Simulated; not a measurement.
# Se2CrPd, a composed functional: a self-consistent calculation at fixed positions

Program: an electronic-structure code (development build), plane waves with its own PAW datasets. The cell is a known structure type with other elements put in, then strained and with its atoms displaced. It was generated, and needn't be a real material.

## Input

Lengths are in Å, energies in eV and positions fractional. Keys for the starting density, mixing and convergence are left out.

```yaml
crystal:
  lattice:
    - [3.62668, 0.000295, 0.001089]
    - [-1.813084, 3.141712, -0.001827]
    - [-1.811335, 1.044529, 6.392451]
  atoms:
    - { symbol: Se, position: [0.027919, 0.02554, 0.989634], spin: 0.0 }
    - { symbol: Se, position: [0.121836, 0.881478, 0.386763], spin: 0.0 }
    - { symbol: Cr, position: [0.772302, 0.24719, 0.217819], spin: 3.0 }
    - { symbol: Pd, position: [0.263279, 0.720403, 0.786161], spin: 1.0 }
kpoints:
  mp_grid: { grid: [4, 4, 2], shift: [0, 0, 0] }
magnetization:
  spin_polarized: true
scf:
  occupations: { method: fermi_dirac }
hamiltonian:
  pseudopotentials: { kind: paw }
  xc:
    exchange: pbe
    correlation: pbe
    exx: { coeff: 0.259, omega: 0.131 }
basis:
  ecutwfc: 420
```

## Result

The hybrid ran on the mesh above. Its free energy and density were then corrected to a 6×6×3 mesh, by adding the change that a PBE run showed between the two meshes.

- Free energy: -21293.1108 eV per cell, -5323.2777 eV per atom (its zero depends on the PAW datasets)
- Valence electrons: 64
- k-points at the start of the run: 20
- Spin: collinear
- Total spin moment of the cell: about 3.2 μB

Electrons near each atom are the smooth valence density's integral over a sphere (radii in Å: Se 1.40, Cr 1.40, Pd 1.40). The spheres may overlap, only waves up to 11 Å⁻¹ are summed, and the values aren't ionic charges. The spin moments are the program's own, from other spheres that don't overlap.

| Atom | Electrons | Spin moment, μB |
|---|---|---|
| Se 1 | 15.49 | -0.10 |
| Se 2 | 15.48 | -0.12 |
| Cr 3 | 13.72 | 2.88 |
| Pd 4 | 17.45 | -0.01 |

Long-wave Fourier components of the smooth valence density, as its integral over the cell times exp(-iG·r), in electrons:

| h k l | d, Å | Re | Im |
|---|---|---|---|
| 0 0 1 | 6.393 | 9.62 | -5.01 |
| 0 0 2 | 3.197 | -7.16 | 14.2 |
| 0 1 0 | 3.101 | 17.0 | 7.94 |
| 1 0 0 | 3.100 | 19.3 | -12.1 |
| 1 -1 -1 | 3.099 | 14.9 | 10.9 |
| 1 -1 0 | 2.986 | -9.01 | -6.37 |
| 1 0 -1 | 2.985 | -10.9 | 9.69 |
| 0 1 1 | 2.985 | -11.3 | -13.4 |
| 0 1 -1 | 2.629 | 17.7 | 0.19 |
| 1 0 1 | 2.628 | 18.4 | -3.30 |
| 1 -1 -2 | 2.626 | 17.5 | -6.08 |
| 1 -1 1 | 2.431 | -2.15 | 6.68 |
| 1 0 -2 | 2.430 | -4.24 | -8.30 |
| 0 1 2 | 2.430 | -1.82 | 5.46 |

This state isn't known to be the ground state.
